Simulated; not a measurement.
# DyHf, r2SCAN: a self-consistent calculation at fixed positions

Program: an electronic-structure code (development build), plane waves with its own PAW datasets. The cell is a crystal's, with a point defect. It was generated, and needn't be a real material.

## Input

Lengths are in Å, energies in eV and positions fractional. Keys for the starting density, mixing and convergence are left out.

```yaml
crystal:
  lattice:
    - [0.02008, 2.904829, 2.889261]
    - [2.933384, 0.019054, 2.890287]
    - [2.955929, 2.928401, -0.003492]
  atoms:
    - { symbol: Dy, position: [0.012476, 0.975379, 0.005834] }
    - { symbol: Hf, position: [0.492866, 0.496973, 0.502248] }
kpoints:
  mp_grid: { grid: [5, 5, 5], shift: [0.0, 0.0, 0.5] }
magnetization:
  spin_polarized: false
scf:
  occupations: { method: fermi_dirac }
  lower_state_search: standard
hamiltonian:
  pseudopotentials: { kind: paw }
  xc: r2scan
basis:
  ecutwfc: 500
```

## Result

- Free energy: -26344.0049 eV per cell, -13172.0024 eV per atom (its zero depends on the PAW datasets)
- Energy extrapolated to zero smearing: -26343.8629 eV per cell
- Valence electrons: 46
- k-points at the start of the run: 63
- Spin: not polarised

Electrons near each atom are the smooth valence density's integral over a sphere (radii in Å: Dy 1.40, Hf 1.40). The spheres may overlap, only waves up to 11 Å⁻¹ are summed, and the values aren't ionic charges.

| Atom | Electrons |
|---|---|
| Dy 1 | 18.18 |
| Hf 2 | 24.08 |

Long-wave Fourier components of the smooth valence density, as its integral over the cell times exp(-iG·r), in electrons:

| h k l | d, Å | Re | Im |
|---|---|---|---|
| 0 0 1 | 3.380 | -5.01 | -0.24 |
| 1 1 1 | 3.375 | -4.98 | -0.39 |
| 0 1 0 | 3.346 | -5.13 | 1.73 |
| 1 0 0 | 3.344 | -5.00 | -1.89 |
| 0 1 1 | 2.934 | 29.3 | 1.54 |
| 1 0 1 | 2.907 | 29.1 | -0.89 |
| 1 1 0 | 2.892 | 29.0 | 2.01 |
| 1 1 2 | 2.080 | 21.8 | 0.48 |
| 1 0 -1 | 2.061 | 21.6 | 0.37 |
| 1 2 1 | 2.059 | 21.4 | 2.60 |
| 0 1 -1 | 2.052 | 21.3 | 2.12 |
| 1 -1 0 | 2.050 | 21.2 | -1.74 |
| 2 1 1 | 2.048 | 21.4 | 0.83 |
| 0 1 2 | 1.773 | -3.14 | 0.69 |

This state isn't known to be the ground state.
